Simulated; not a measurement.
# S8B4Ba2, r2SCAN: a self-consistent calculation at fixed positions

Program: an electronic-structure code (development build), plane waves with its own PAW datasets. The cell is strained, with displaced atoms. It was generated, and needn't be a real material.

## Input

Lengths are in Å, energies in eV and positions fractional. Keys for the starting density, mixing and convergence are left out.

```yaml
crystal:
  lattice:
    - [6.58635, 0.009641, 0.003336]
    - [3.281789, -7.880722, -0.034239]
    - [2.13499, -0.022631, -5.601331]
  atoms:
    - { symbol: S, position: [0.269837, 0.026885, 0.761035] }
    - { symbol: S, position: [0.299548, 0.973525, 0.256527] }
    - { symbol: B, position: [0.863058, 0.73565, 0.628238] }
    - { symbol: B, position: [0.594926, 0.265239, 0.125189] }
    - { symbol: B, position: [0.454686, 0.036121, 0.943494] }
    - { symbol: B, position: [0.495775, 0.95757, 0.444984] }
    - { symbol: S, position: [0.422888, 0.266538, 0.953297] }
    - { symbol: S, position: [0.702416, 0.720535, 0.457645] }
    - { symbol: Ba, position: [0.894819, 0.307443, 0.531391] }
    - { symbol: Ba, position: [0.209076, 0.687075, 0.033985] }
    - { symbol: S, position: [0.667356, 0.09968, 0.344504] }
    - { symbol: S, position: [0.776933, 0.908445, 0.836881] }
    - { symbol: S, position: [0.160444, 0.557369, 0.582473] }
    - { symbol: S, position: [0.710575, 0.437323, 0.077642] }
kpoints:
  mp_grid: { grid: [3, 3, 3], shift: [0.5, 0.0, 0.5] }
magnetization:
  spin_polarized: false
scf:
  occupations: { method: fermi_dirac }
  lower_state_search: "off"
hamiltonian:
  pseudopotentials: { kind: paw }
  xc: r2scan
basis:
  ecutwfc: 500
```

## Result

- Free energy: -19817.3549 eV per cell, -1415.5254 eV per atom (its zero depends on the PAW datasets)
- Energy extrapolated to zero smearing: -19817.3549 eV per cell
- Valence electrons: 80
- k-points at the start of the run: 14
- Spin: not polarised

Electrons near each atom are the smooth valence density's integral over a sphere (radii in Å: S 1.32, B 1.15, Ba 1.40). The spheres may overlap, only waves up to 11 Å⁻¹ are summed, and the values aren't ionic charges.

| Atom | Electrons |
|---|---|
| S 1 | 5.59 |
| S 2 | 5.61 |
| B 3 | 3.22 |
| B 4 | 3.32 |
| B 5 | 3.32 |
| B 6 | 3.20 |
| S 7 | 5.72 |
| S 8 | 5.69 |
| Ba 9 | 7.32 |
| Ba 10 | 7.32 |
| S 11 | 5.70 |
| S 12 | 5.64 |
| S 13 | 5.41 |
| S 14 | 5.48 |

Long-wave Fourier components of the smooth valence density, as the integral over the cell of the density times exp(-iG·r), in electrons:

| h k l | d, Å | Re | Im |
|---|---|---|---|
| 0 1 0 | 7.885 | 6.30 | -0.48 |
| 1 0 0 | 5.746 | -5.51 | 2.35 |
| 1 1 0 | 5.723 | -4.81 | 2.82 |
| 0 0 1 | 5.602 | -0.02 | 0.32 |
| 1 1 1 | 4.905 | 5.73 | 2.00 |
| 1 0 1 | 4.895 | -6.20 | -2.16 |
| 0 1 1 | 4.587 | -1.92 | -1.12 |
| 0 1 -1 | 4.547 | 2.29 | -1.55 |
| 1 -1 0 | 4.009 | -12.7 | -7.04 |
| 1 2 0 | 3.986 | -12.7 | -6.68 |
| 0 2 0 | 3.943 | 0.42 | -0.66 |
| 1 2 1 | 3.687 | -0.30 | 4.90 |
| 1 -1 1 | 3.675 | -0.64 | -4.32 |
| 1 0 -1 | 3.480 | -9.13 | -11.6 |

This state isn't known to be the ground state.
